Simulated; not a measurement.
# FMg2, a composed functional: a self-consistent calculation at fixed positions

Program: an electronic-structure code (development build), plane waves with its own PAW datasets. The cell is a known structure type with other elements put in, at an estimated volume. It was generated, and needn't be a real material.

## Input

Lengths are in Å, energies in eV and positions fractional. Keys for the starting density, mixing and convergence are left out.

```yaml
crystal:
  lattice:
    - [0.0, 3.114122, 3.114122]
    - [3.114122, 0.0, 3.114122]
    - [3.114122, 3.114122, 0.0]
  atoms:
    - { symbol: F, position: [0.0, 0.0, 0.0] }
    - { symbol: Mg, position: [0.25, 0.25, 0.25] }
    - { symbol: Mg, position: [0.75, 0.75, 0.75] }
kpoints:
  mp_grid: { grid: [5, 5, 5], shift: [0.0, 0.0, 0.0] }
magnetization:
  spin_polarized: false
scf:
  occupations: { method: fermi_dirac }
  lower_state_search: "off"
hamiltonian:
  pseudopotentials: { kind: paw }
  xc: { exchange: { b88: 0.34, rpbe: 0.66 }, correlation: lyp }
basis:
  ecutwfc: 420
```

## Result

- Free energy: -4665.4210 eV per cell, -1555.1403 eV per atom (its zero depends on the PAW datasets)
- Energy extrapolated to zero smearing: -4665.3946 eV per cell
- Valence electrons: 27
- k-points at the start of the run: 10
- Spin: not polarised

Electrons near each atom are the smooth valence density's integral over a sphere (radii in Å: F 0.96, Mg 1.40). The spheres may overlap, only waves up to 11 Å⁻¹ are summed, and the values aren't ionic charges.

| Atom | Electrons |
|---|---|
| F 1 | 6.64 |
| Mg 2 | 8.76 |
| Mg 3 | 8.76 |

Long-wave Fourier components of the smooth valence density, as its integral over the cell times exp(-iG·r), in electrons:

| h k l | d, Å | Re | Im |
|---|---|---|---|
| 0 0 1 | 3.596 | 5.91 | 0.00 |
| 0 1 0 | 3.596 | 5.91 | 0.00 |
| 1 0 0 | 3.596 | 5.91 | 0.00 |
| 1 1 1 | 3.596 | 5.91 | 0.00 |
| 0 1 1 | 3.114 | -8.69 | 0.00 |
| 1 0 1 | 3.114 | -8.69 | 0.00 |
| 1 1 0 | 3.114 | -8.69 | 0.00 |
| 0 1 -1 | 2.202 | 16.6 | 0.00 |
| 1 0 -1 | 2.202 | 16.6 | 0.00 |
| 1 1 2 | 2.202 | 16.6 | 0.00 |
| 1 2 1 | 2.202 | 16.6 | 0.00 |
| 1 -1 0 | 2.202 | 16.6 | 0.00 |
| 2 1 1 | 2.202 | 16.6 | 0.00 |
| 0 1 2 | 1.878 | 3.67 | 0.00 |

This state isn't known to be the ground state.
